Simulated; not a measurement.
# Na2Ge2Ti2, HSE06: a self-consistent calculation at fixed positions

Program: an electronic-structure code (development build), plane waves with its own PAW datasets. The cell is a known structure type with other elements put in, at an estimated volume. It was generated, and needn't be a real material.

## Input

Lengths are in Å, energies in eV and positions fractional. Keys for the starting density, mixing and convergence are left out.

```yaml
crystal:
  lattice:
    - [4.191996, 0.0, 0.0]
    - [0.0, 4.191996, 0.0]
    - [0.0, 0.0, 7.476935]
  atoms:
    - { symbol: Na, position: [0.25, 0.25, 0.618] }
    - { symbol: Na, position: [0.75, 0.75, 0.382] }
    - { symbol: Ge, position: [0.25, 0.25, 0.217] }
    - { symbol: Ge, position: [0.75, 0.75, 0.783] }
    - { symbol: Ti, position: [0.75, 0.25, 0.0], spin: 1.0 }
    - { symbol: Ti, position: [0.25, 0.75, 0.0], spin: 1.0 }
kpoints:
  mp_grid: { grid: [4, 4, 3], shift: [0, 0, 0] }
magnetization:
  spin_polarized: true
scf:
  occupations: { method: methfessel_paxton, width: 0.0603 }
hamiltonian:
  pseudopotentials: { kind: paw }
  xc: hse06
basis:
  ecutwfc: 420
```

## Result

- Free energy: -16564.0507 eV per cell, -2760.6751 eV per atom (its zero depends on the PAW datasets)
- Energy extrapolated to zero smearing: -16564.0504 eV per cell
- Valence electrons: 70
- k-points at the start of the run: 12
- Spin: collinear
- Total spin moment of the cell: about 1.8 μB

Electrons near each atom are the smooth valence density's integral over a sphere (radii in Å: Na 1.40, Ge 1.40, Ti 1.40). The spheres may overlap, only waves up to 11 Å⁻¹ are summed, and the values aren't ionic charges. The spin moments are the program's own, from other spheres that don't overlap.

| Atom | Electrons | Spin moment, μB |
|---|---|---|
| Na 1 | 8.28 | 0.00 |
| Na 2 | 8.28 | 0.00 |
| Ge 3 | 13.11 | -0.09 |
| Ge 4 | 13.11 | -0.09 |
| Ti 5 | 10.80 | 0.75 |
| Ti 6 | 10.80 | 0.75 |

Long-wave Fourier components of the smooth valence density, as its integral over the cell times exp(-iG·r), in electrons:

| h k l | d, Å | Re | Im |
|---|---|---|---|
| 0 0 1 | 7.477 | 14.8 | 0.00 |
| 0 0 2 | 3.739 | -2.03 | 0.00 |
| 0 1 1 | 3.656 | -11.5 | 0.00 |
| 0 1 -1 | 3.656 | 11.5 | 0.00 |
| 1 0 1 | 3.656 | -11.5 | 0.00 |
| 1 0 -1 | 3.656 | 11.5 | 0.00 |
| 1 1 0 | 2.964 | -18.4 | 0.00 |
| 1 -1 0 | 2.964 | 18.4 | 0.00 |
| 0 1 2 | 2.790 | -20.4 | 0.00 |
| 0 1 -2 | 2.790 | 20.4 | 0.00 |
| 1 0 2 | 2.790 | -20.4 | 0.00 |
| 1 0 -2 | 2.790 | 20.4 | 0.00 |
| 1 1 1 | 2.756 | 19.0 | 0.00 |
| 1 1 -1 | 2.756 | 19.0 | 0.00 |

This state isn't known to be the ground state.
